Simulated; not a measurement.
# Ag4Rb4, r2SCAN: a self-consistent calculation at fixed positions

Program: an electronic-structure code (development build), plane waves with its own PAW datasets. The cell is a known structure type with other elements put in, at an estimated volume. It was generated, and needn't be a real material.

## Input

Lengths are in Å, energies in eV and positions fractional. Keys for the starting density, mixing and convergence are left out.

```yaml
crystal:
  lattice:
    - [6.701681, 0.0, 0.0]
    - [-0.334626, 6.866416, 0.0]
    - [-1.47679, -2.062938, 6.716447]
  atoms:
    - { symbol: Ag, position: [0.198, 0.101, 0.286] }
    - { symbol: Ag, position: [0.802, 0.899, 0.714] }
    - { symbol: Rb, position: [0.675, 0.794, 0.166] }
    - { symbol: Rb, position: [0.325, 0.206, 0.834] }
    - { symbol: Ag, position: [0.877, 0.303, 0.049] }
    - { symbol: Ag, position: [0.123, 0.697, 0.951] }
    - { symbol: Rb, position: [0.281, 0.653, 0.489] }
    - { symbol: Rb, position: [0.719, 0.347, 0.511] }
kpoints:
  mp_grid: { grid: [3, 3, 3], shift: [0.5, 0.0, 0.0] }
magnetization:
  spin_polarized: false
scf:
  occupations: { method: fermi_dirac }
  lower_state_search: "off"
hamiltonian:
  pseudopotentials: { kind: paw }
  xc: r2scan
basis:
  ecutwfc: 500
```

## Result

- Free energy: -43526.6737 eV per cell, -5440.8342 eV per atom (its zero depends on the PAW datasets)
- Energy extrapolated to zero smearing: -43526.6356 eV per cell
- Valence electrons: 112
- k-points at the start of the run: 14
- Spin: not polarised

Electrons near each atom are the smooth valence density's integral over a sphere (radii in Å: Ag 1.40, Rb 1.40). The spheres may overlap, only waves up to 11 Å⁻¹ are summed, and the values aren't ionic charges.

| Atom | Electrons |
|---|---|
| Ag 1 | 17.97 |
| Ag 2 | 17.97 |
| Rb 3 | 7.46 |
| Rb 4 | 7.46 |
| Ag 5 | 17.96 |
| Ag 6 | 17.96 |
| Rb 7 | 7.46 |
| Rb 8 | 7.46 |

Long-wave Fourier components of the smooth valence density, as its integral over the cell times exp(-iG·r), in electrons:

| h k l | d, Å | Re | Im |
|---|---|---|---|
| 0 0 1 | 6.716 | 18.2 | 0.00 |
| 0 1 0 | 6.564 | 12.3 | 0.00 |
| 1 0 0 | 6.517 | 26.6 | 0.00 |
| 0 1 -1 | 5.585 | 9.98 | 0.00 |
| 1 0 -1 | 5.324 | 34.0 | 0.00 |
| 1 -1 0 | 4.909 | -2.00 | 0.00 |
| 1 1 -1 | 4.453 | 37.5 | 0.00 |
| 1 1 0 | 4.385 | 2.84 | 0.00 |
| 1 0 1 | 4.220 | 4.56 | 0.00 |
| 0 1 1 | 4.128 | -23.3 | 0.00 |
| 1 -1 1 | 4.056 | -25.1 | 0.00 |
| 1 -1 -1 | 3.876 | -13.7 | 0.00 |
| 0 1 -2 | 3.425 | -33.3 | 0.00 |
| 0 2 -1 | 3.364 | -6.47 | 0.00 |

This state isn't known to be the ground state.
